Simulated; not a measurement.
# KCrF6Rb2, a composed functional: a self-consistent calculation at fixed positions

Program: an electronic-structure code (development build), plane waves with its own PAW datasets. The cell is a known structure type with other elements put in, at an estimated volume. It was generated, and needn't be a real material.

## Input

Lengths are in Å, energies in eV and positions fractional. Keys for the starting density, mixing and convergence are left out.

```yaml
crystal:
  lattice:
    - [0.0, 4.485138, 4.485138]
    - [4.485138, 0.0, 4.485138]
    - [4.485138, 4.485138, 0.0]
  atoms:
    - { symbol: K, position: [0.5, 0.5, 0.5] }
    - { symbol: Cr, position: [0.0, 0.0, 0.0] }
    - { symbol: F, position: [0.785, 0.215, 0.215] }
    - { symbol: F, position: [0.215, 0.785, 0.215] }
    - { symbol: F, position: [0.215, 0.785, 0.785] }
    - { symbol: F, position: [0.785, 0.215, 0.785] }
    - { symbol: F, position: [0.215, 0.215, 0.785] }
    - { symbol: F, position: [0.785, 0.785, 0.215] }
    - { symbol: Rb, position: [0.25, 0.25, 0.25] }
    - { symbol: Rb, position: [0.75, 0.75, 0.75] }
kpoints:
  mp_grid: { grid: [4, 4, 4], shift: [0.0, 0.0, 0.0] }
magnetization:
  spin_polarized: false
scf:
  occupations: { method: fermi_dirac }
  lower_state_search: "off"
hamiltonian:
  pseudopotentials: { kind: paw }
  xc:
    exchange: { pbe: { weight: 1.0, kappa: 0.945, mu: 0.188 } }
    correlation: lda
basis:
  ecutwfc: 420
```

## Result

- Free energy: -16432.3818 eV per cell, -1643.2382 eV per atom (its zero depends on the PAW datasets)
- Energy extrapolated to zero smearing: -16432.1755 eV per cell
- Valence electrons: 83
- k-points at the start of the run: 8
- Spin: not polarised

Electrons near each atom are the smooth valence density's integral over a sphere (radii in Å: K 1.40, Cr 1.40, F 0.96, Rb 1.40). The spheres may overlap, only waves up to 11 Å⁻¹ are summed, and the values aren't ionic charges.

| Atom | Electrons |
|---|---|
| K 1 | 7.91 |
| Cr 2 | 14.19 |
| F 3 | 6.73 |
| F 4 | 6.73 |
| F 5 | 6.73 |
| F 6 | 6.73 |
| F 7 | 6.73 |
| F 8 | 6.73 |
| Rb 9 | 7.45 |
| Rb 10 | 7.45 |

Long-wave Fourier components of the smooth valence density, as its integral over the cell times exp(-iG·r), in electrons:

| h k l | d, Å | Re | Im |
|---|---|---|---|
| 0 0 1 | 5.179 | 13.3 | 0.00 |
| 0 1 0 | 5.179 | 13.3 | 0.00 |
| 1 0 0 | 5.179 | 13.3 | 0.00 |
| 1 1 1 | 5.179 | 13.3 | 0.00 |
| 0 1 1 | 4.485 | 19.8 | 0.00 |
| 1 0 1 | 4.485 | 19.8 | 0.00 |
| 1 1 0 | 4.485 | 19.8 | 0.00 |
| 0 1 -1 | 3.171 | 14.6 | 0.00 |
| 1 0 -1 | 3.171 | 14.6 | 0.00 |
| 1 1 2 | 3.171 | 14.6 | 0.00 |
| 1 2 1 | 3.171 | 14.6 | 0.00 |
| 1 -1 0 | 3.171 | 14.6 | 0.00 |
| 2 1 1 | 3.171 | 14.6 | 0.00 |
| 0 1 2 | 2.705 | 2.17 | 0.00 |

This state isn't known to be the ground state.
